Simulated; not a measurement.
# Te4Au2Cl2, r2SCAN with spin-orbit coupling: a self-consistent calculation at fixed positions

Program: an electronic-structure code (development build), plane waves with its own PAW datasets. The cell is a known structure type with other elements put in, at an estimated volume. It was generated, and needn't be a real material.

## Input

Lengths are in Å, energies in eV and positions fractional. Keys for the starting density, mixing and convergence are left out.

```yaml
crystal:
  lattice:
    - [3.872241, 0.0, 0.0]
    - [0.0, 12.009103, 0.0]
    - [0.0, 0.0, 4.526207]
  atoms:
    - { symbol: Te, position: [0.5, 0.08158, 0.19745] }
    - { symbol: Te, position: [0.5, 0.41842, 0.19745] }
    - { symbol: Te, position: [0.5, 0.91842, 0.80255] }
    - { symbol: Te, position: [0.5, 0.58158, 0.80255] }
    - { symbol: Au, position: [0.0, 0.0, 0.5] }
    - { symbol: Au, position: [0.0, 0.5, 0.5] }
    - { symbol: Cl, position: [0.0, 0.25, 0.73103] }
    - { symbol: Cl, position: [0.0, 0.75, 0.26897] }
kpoints:
  mp_grid: { grid: [5, 2, 4], shift: [0.5, 0.5, 0.5] }
magnetization:
  noncollinear: true
  spin_orbit: true
scf:
  occupations: { method: fermi_dirac, width: 0.0114 }
hamiltonian:
  pseudopotentials: { kind: paw_fr }
  xc: r2scan
basis:
  ecutwfc: 500
```

## Result

- Free energy: -56378.7437 eV per cell, -7047.3430 eV per atom (its zero depends on the PAW datasets)
- Energy extrapolated to zero smearing: -56378.7437 eV per cell
- Valence electrons: 116
- k-points at the start of the run: 6
- Spin: spinor wavefunctions, with every site's spin moment under 0.01 μB

Electrons near each atom are the smooth valence density's integral over a sphere (radii in Å: Te 1.40, Au 1.40, Cl 1.28). The spheres may overlap, only waves up to 11 Å⁻¹ are summed, and the values aren't ionic charges.

| Atom | Electrons |
|---|---|
| Te 1 | 14.19 |
| Te 2 | 14.19 |
| Te 3 | 14.19 |
| Te 4 | 14.19 |
| Au 5 | 18.15 |
| Au 6 | 18.15 |
| Cl 7 | 6.15 |
| Cl 8 | 6.15 |

Long-wave Fourier components of the smooth valence density, as the integral over the cell of the density times exp(-iG·r), in electrons:

| h k l | d, Å | Re | Im |
|---|---|---|---|
| 0 2 0 | 6.005 | 49.3 | 0.00 |
| 0 0 1 | 4.526 | -15.6 | 0.00 |
| 0 1 1 | 4.235 | -11.8 | 0.00 |
| 0 1 -1 | 4.235 | 11.8 | 0.00 |
| 1 0 0 | 3.872 | -7.37 | 0.00 |
| 0 2 1 | 3.614 | -18.7 | 0.00 |
| 0 2 -1 | 3.614 | -18.7 | 0.00 |
| 1 2 0 | 3.254 | -3.60 | 0.00 |
| 1 -2 0 | 3.254 | -3.60 | 0.00 |
| 0 4 0 | 3.002 | 13.6 | 0.00 |
| 0 3 1 | 2.999 | -42.4 | 0.00 |
| 0 3 -1 | 2.999 | 42.4 | 0.00 |
| 1 0 1 | 2.942 | -35.9 | 0.00 |
| 1 0 -1 | 2.942 | -35.9 | 0.00 |

This state isn't known to be the ground state.
